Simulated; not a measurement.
# Pb2Ag4, PBE with spin-orbit coupling: a self-consistent calculation at fixed positions

Program: an electronic-structure code (development build), plane waves with its own PAW datasets. The cell is a known structure type with other elements put in, then strained and with its atoms displaced. It was generated, and needn't be a real material.

## Input

Lengths are in Å, energies in eV and positions fractional. Keys for the starting density, mixing and convergence are left out.

```yaml
crystal:
  lattice:
    - [0.002142, 4.044142, 4.134567]
    - [3.857112, 0.027365, 4.109344]
    - [3.910745, 4.072552, -0.026267]
  atoms:
    - { symbol: Pb, position: [0.977076, 0.004126, 0.019484] }
    - { symbol: Pb, position: [0.216937, 0.293385, 0.212866] }
    - { symbol: Ag, position: [0.600693, 0.64855, 0.599648] }
    - { symbol: Ag, position: [0.144202, 0.619493, 0.609335] }
    - { symbol: Ag, position: [0.636538, 0.614641, 0.119246] }
    - { symbol: Ag, position: [0.648237, 0.127696, 0.660036] }
kpoints:
  mp_grid: { grid: [4, 4, 4], shift: [0.5, 0.0, 0.5] }
magnetization:
  noncollinear: true
  spin_orbit: true
scf:
  occupations: { method: fermi_dirac }
hamiltonian:
  pseudopotentials: { kind: paw_fr }
  xc: pbe
basis:
  ecutwfc: 420
```

## Result

- Free energy: -54261.2875 eV per cell, -9043.5479 eV per atom (its zero depends on the PAW datasets)
- Energy extrapolated to zero smearing: -54261.2576 eV per cell
- Valence electrons: 104
- k-points at the start of the run: 32
- Spin: spinor wavefunctions, with every site's spin moment under 0.01 μB

Electrons near each atom are the smooth valence density's integral over a sphere (radii in Å: Pb 1.40, Ag 1.40). The spheres may overlap, only waves up to 11 Å⁻¹ are summed, and the values aren't ionic charges.

| Atom | Electrons |
|---|---|
| Pb 1 | 11.99 |
| Pb 2 | 12.00 |
| Ag 3 | 18.08 |
| Ag 4 | 18.07 |
| Ag 5 | 18.07 |
| Ag 6 | 18.09 |

Long-wave Fourier components of the smooth valence density, as its integral over the cell times exp(-iG·r), in electrons:

| h k l | d, Å | Re | Im |
|---|---|---|---|
| 0 0 1 | 4.681 | -9.18 | 10.5 |
| 1 1 1 | 4.640 | -18.6 | -5.90 |
| 1 0 0 | 4.635 | -10.3 | 12.8 |
| 0 1 0 | 4.596 | -14.2 | 12.2 |
| 1 1 0 | 4.135 | 3.67 | 1.52 |
| 1 0 1 | 4.044 | 1.04 | -2.18 |
| 0 1 1 | 3.882 | 4.00 | -1.37 |
| 0 1 -1 | 2.891 | 13.1 | -10.1 |
| 2 1 1 | 2.891 | 12.8 | -5.62 |
| 1 0 -1 | 2.849 | 14.2 | 6.45 |
| 1 1 2 | 2.821 | 11.8 | -8.28 |
| 1 2 1 | 2.812 | 14.8 | 5.21 |
| 1 -1 0 | 2.781 | 12.4 | 9.57 |
| 1 1 -1 | 2.486 | 19.1 | -19.6 |

This state isn't known to be the ground state.
